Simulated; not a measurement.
# PBr2, r2SCAN: a self-consistent calculation at fixed positions

Program: an electronic-structure code (development build), plane waves with its own PAW datasets. The system is an isolated atom, molecule or cluster in a periodic box.

## Input

Lengths are in Å, energies in eV and positions fractional. Keys for the starting density, mixing and convergence are left out.

```yaml
crystal:
  lattice:
    - [12.312516, 0.0, 0.0]
    - [0.0, 12.312516, 0.0]
    - [0.0, 0.0, 12.312516]
  atoms:
    - { symbol: P, position: [0.5, 0.5, 0.5] }
    - { symbol: Br, position: [0.5, 0.5, 0.691411201] }
    - { symbol: Br, position: [0.5, 0.5, 0.308588799] }
kpoints:
  mp_grid: { grid: [1, 1, 1], shift: [0.0, 0.0, 0.0] }
magnetization:
  spin_polarized: false
scf:
  occupations: { method: fermi_dirac }
  lower_state_search: "off"
hamiltonian:
  pseudopotentials: { kind: paw }
  xc: r2scan
total_charge: 1
basis:
  ecutwfc: 500
```

## Result

- Free energy: -6335.9272 eV per cell, -2111.9757 eV per atom (its zero depends on the PAW datasets)
- Energy extrapolated to zero smearing: -6335.9197 eV per cell
- Valence electrons: 18
- k-points at the start of the run: 1
- Spin: not polarised

Electrons near each atom are the smooth valence density's integral over a sphere (radii in Å: P 1.39, Br 1.40). The spheres may overlap, only waves up to 11 Å⁻¹ are summed, and the values aren't ionic charges.

| Atom | Electrons |
|---|---|
| P 1 | 3.81 |
| Br 2 | 5.87 |
| Br 3 | 5.87 |

Long-wave Fourier components of the smooth valence density, as its integral over the cell times exp(-iG·r), in electrons:

| h k l | d, Å | Re | Im |
|---|---|---|---|
| 0 0 1 | 12.312 | -8.91 | 0.00 |
| 0 1 0 | 12.312 | -17.1 | 0.00 |
| 1 0 0 | 12.312 | -17.1 | 0.00 |
| 0 1 1 | 8.706 | 8.43 | 0.00 |
| 0 1 -1 | 8.706 | 8.43 | 0.00 |
| 1 0 1 | 8.706 | 8.43 | 0.00 |
| 1 0 -1 | 8.706 | 8.43 | 0.00 |
| 1 1 0 | 8.706 | 16.2 | 0.00 |
| 1 -1 0 | 8.706 | 16.2 | 0.00 |
| 1 1 1 | 7.109 | -7.97 | 0.00 |
| 1 1 -1 | 7.109 | -7.97 | 0.00 |
| 1 -1 1 | 7.109 | -7.97 | 0.00 |
| 1 -1 -1 | 7.109 | -7.97 | 0.00 |
| 0 0 2 | 6.156 | -4.59 | 0.00 |

This state isn't known to be the ground state.
